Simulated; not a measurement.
# Zr2TeC2, r2SCAN: a self-consistent calculation at fixed positions

Program: an electronic-structure code (development build), plane waves with its own PAW datasets. The cell is a known structure type with other elements put in, at an estimated volume. It was generated, and needn't be a real material.

## Input

Lengths are in Å, energies in eV and positions fractional. Keys for the starting density, mixing and convergence are left out.

```yaml
crystal:
  lattice:
    - [-2.800434, 2.800434, 2.801054]
    - [2.800434, -2.800434, 2.801054]
    - [2.800434, 2.800434, -2.801054]
  atoms:
    - { symbol: Zr, position: [0.75, 0.25, 0.5] }
    - { symbol: Zr, position: [0.25, 0.75, 0.5] }
    - { symbol: Te, position: [0.5, 0.5, 0.0] }
    - { symbol: C, position: [0.89724, 0.89724, 0.0] }
    - { symbol: C, position: [0.10276, 0.10276, 0.0] }
kpoints:
  mp_grid: { grid: [5, 5, 5], shift: [0.0, 0.0, 0.0] }
magnetization:
  spin_polarized: false
scf:
  occupations: { method: gaussian, width: 0.0203 }
  lower_state_search: "off"
hamiltonian:
  pseudopotentials: { kind: paw }
  xc: r2scan
basis:
  ecutwfc: 500
```

## Result

- Free energy: -15882.0809 eV per cell, -3176.4162 eV per atom (its zero depends on the PAW datasets)
- Energy extrapolated to zero smearing: -15882.0797 eV per cell
- Valence electrons: 48
- k-points at the start of the run: 18
- Spin: not polarised

Electrons near each atom are the smooth valence density's integral over a sphere (radii in Å: Zr 1.40, Te 1.40, C 1.06). The spheres may overlap, only waves up to 11 Å⁻¹ are summed, and the values aren't ionic charges.

| Atom | Electrons |
|---|---|
| Zr 1 | 10.09 |
| Zr 2 | 10.09 |
| Te 3 | 14.28 |
| C 4 | 4.55 |
| C 5 | 4.55 |

Long-wave Fourier components of the smooth valence density, as its integral over the cell times exp(-iG·r), in electrons:

| h k l | d, Å | Re | Im |
|---|---|---|---|
| 0 1 0 | 3.961 | -6.71 | 0.00 |
| 0 1 -1 | 3.961 | -6.71 | 0.00 |
| 1 0 0 | 3.961 | -6.71 | 0.00 |
| 1 0 -1 | 3.961 | -6.71 | 0.00 |
| 0 0 1 | 3.960 | 1.76 | 0.00 |
| 1 -1 0 | 3.960 | 1.76 | 0.00 |
| 1 1 -1 | 2.801 | -0.45 | 0.00 |
| 1 -1 1 | 2.800 | 24.2 | 0.00 |
| 1 -1 -1 | 2.800 | 24.2 | 0.00 |
| 0 2 -1 | 2.287 | 15.9 | 0.00 |
| 1 1 0 | 2.287 | 15.9 | 0.00 |
| 1 1 -2 | 2.287 | 15.9 | 0.00 |
| 2 0 -1 | 2.287 | 15.9 | 0.00 |
| 0 1 1 | 2.287 | -4.35 | 0.00 |

This state isn't known to be the ground state.
